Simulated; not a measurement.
# F6Ga2, LDA with spin-orbit coupling: a self-consistent calculation at fixed positions

Program: an electronic-structure code (development build), plane waves with its own PAW datasets. The cell is a known structure type with other elements put in, at an estimated volume, with no exact symmetry. It was generated, and needn't be a real material.

## Input

Lengths are in Å, energies in eV and positions fractional. Keys for the starting density, mixing and convergence are left out.

```yaml
crystal:
  lattice:
    - [1.33367739, -4.17163605, -5.703e-05]
    - [-1.601e-05, 2.29884249, -3.72834793]
    - [5.86002638, 4.17142493, -4.202e-05]
  atoms:
    - { symbol: F, position: [0.810266, 0.718909, 0.747268] }
    - { symbol: F, position: [0.228112, 0.333733, 0.729894] }
    - { symbol: F, position: [0.729074, 0.229985, 0.74739] }
    - { symbol: F, position: [0.155351, 0.232301, 0.25839] }
    - { symbol: F, position: [0.753519, 0.680305, 0.262671] }
    - { symbol: F, position: [0.288778, 0.814387, 0.225545] }
    - { symbol: Ga, position: [0.006797, 0.006489, 0.996524] }
    - { symbol: Ga, position: [0.458543, 0.467396, 0.497067] }
kpoints:
  mp_grid: { grid: [5, 5, 3], shift: [0.5, 0.5, 0.5] }
magnetization:
  noncollinear: true
  spin_orbit: true
scf:
  occupations: { method: fermi_dirac, width: 0.0915 }
hamiltonian:
  pseudopotentials: { kind: paw_fr }
  xc: lda
basis:
  ecutwfc: 420
```

## Result

- Free energy: -12170.9494 eV per cell, -1521.3687 eV per atom (its zero depends on the PAW datasets)
- Energy extrapolated to zero smearing: -12170.9136 eV per cell
- Valence electrons: 68
- k-points at the start of the run: 38
- Spin: spinor wavefunctions, with every site's spin moment under 0.01 μB

Electrons near each atom are the smooth valence density's integral over a sphere (radii in Å: F 0.96, Ga 1.40). The spheres may overlap, only waves up to 11 Å⁻¹ are summed, and the values aren't ionic charges.

| Atom | Electrons |
|---|---|
| F 1 | 6.61 |
| F 2 | 6.65 |
| F 3 | 6.64 |
| F 4 | 6.64 |
| F 5 | 6.61 |
| F 6 | 6.63 |
| Ga 7 | 11.73 |
| Ga 8 | 11.83 |

Long-wave Fourier components of the smooth valence density, as its integral over the cell times exp(-iG·r), in electrons:

| h k l | d, Å | Re | Im |
|---|---|---|---|
| 0 0 1 | 6.734 | -0.95 | 0.06 |
| 0 1 0 | 3.728 | -2.72 | -2.62 |
| 1 0 0 | 3.728 | 4.60 | -2.15 |
| 1 -1 -1 | 3.728 | -1.02 | -0.04 |
| 0 1 1 | 3.551 | 29.7 | -0.43 |
| 1 -1 0 | 3.551 | 27.5 | 0.06 |
| 1 0 -1 | 3.551 | 28.4 | 0.95 |
| 0 0 2 | 3.367 | -15.7 | -1.33 |
| 0 1 -1 | 3.033 | 9.30 | 5.87 |
| 1 0 1 | 3.033 | 7.52 | 1.92 |
| 1 -1 -2 | 3.033 | 9.36 | -1.71 |
| 0 1 2 | 2.766 | 2.91 | -1.89 |
| 1 -1 1 | 2.766 | -3.02 | -1.81 |
| 1 0 -2 | 2.765 | -0.58 | -4.11 |

This state isn't known to be the ground state.
